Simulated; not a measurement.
# Cu3SbS4, a composed functional: a self-consistent calculation at fixed positions

Program: an electronic-structure code (development build), plane waves with its own PAW datasets. The cell is a slab in vacuum. It was generated, and needn't be a real material.

## Input

Lengths are in Å, energies in eV and positions fractional. Keys for the starting density, mixing and convergence are left out.

```yaml
crystal:
  lattice:
    - [6.575537, 0.0, 0.0]
    - [-2.118246, 6.206497, 0.0]
    - [0.0, 0.0, 19.30568562]
  atoms:
    - { symbol: Cu, position: [0.867693, 0.869873, 0.5597152] }
    - { symbol: Sb, position: [0.387033, 0.373037, 0.549759] }
    - { symbol: S, position: [0.001771, 0.21772, 0.55058031] }
    - { symbol: S, position: [0.029985, 0.731332, 0.4562232] }
    - { symbol: S, position: [0.479098, 0.738185, 0.55215144] }
    - { symbol: S, position: [0.54226, 0.260927, 0.4402848] }
    - { symbol: Cu, position: [0.378099, 0.884688, 0.44862221] }
    - { symbol: Cu, position: [0.866586, 0.38197, 0.45748085] }
kpoints:
  mp_grid: { grid: [3, 3, 1], shift: [0.5, 0.0, 0.0] }
magnetization:
  spin_polarized: false
scf:
  occupations: { method: fermi_dirac, width: 0.1153 }
  lower_state_search: "off"
hamiltonian:
  pseudopotentials: { kind: paw }
  xc: { exchange: rpw86, correlation: pbe }
efield:
  axis: 3
  dipole_correction: true
  amplitude: 0.135
basis:
  ecutwfc: 420
```

## Result

- Free energy: -30160.4408 eV per cell, -3770.0551 eV per atom (its zero depends on the PAW datasets)
- Energy extrapolated to zero smearing: -30160.3179 eV per cell
- Valence electrons: 96
- k-points at the start of the run: 5
- Spin: not polarised

Electrons near each atom are the smooth valence density's integral over a sphere (radii in Å: Cu 1.40, Sb 1.40, S 1.32). The spheres may overlap, only waves up to 11 Å⁻¹ are summed, and the values aren't ionic charges.

| Atom | Electrons |
|---|---|
| Cu 1 | 18.38 |
| Sb 2 | 13.16 |
| S 3 | 5.39 |
| S 4 | 5.31 |
| S 5 | 5.38 |
| S 6 | 5.45 |
| Cu 7 | 18.46 |
| Cu 8 | 18.79 |

Long-wave Fourier components of the smooth valence density, as its integral over the cell times exp(-iG·r), in electrons:

| h k l | d, Å | Re | Im |
|---|---|---|---|
| 0 0 1 | 19.306 | -89.9 | 0.40 |
| 0 0 2 | 9.653 | 72.9 | -0.22 |
| 0 0 3 | 6.435 | -48.9 | -0.88 |
| 1 0 0 | 6.223 | 1.48 | 5.22 |
| 0 1 0 | 6.207 | 3.03 | 3.54 |
| 1 0 1 | 5.923 | -3.74 | -2.26 |
| 1 0 -1 | 5.923 | 0.60 | -7.56 |
| 0 1 1 | 5.909 | -4.32 | -1.69 |
| 0 1 -1 | 5.909 | -0.63 | -4.52 |
| 1 -1 0 | 5.341 | -6.56 | -3.12 |
| 1 0 2 | 5.230 | 5.67 | -0.67 |
| 1 0 -2 | 5.230 | -2.12 | 8.67 |
| 0 1 2 | 5.221 | 4.25 | -0.78 |
| 0 1 -2 | 5.221 | -2.39 | 4.46 |

This state isn't known to be the ground state.
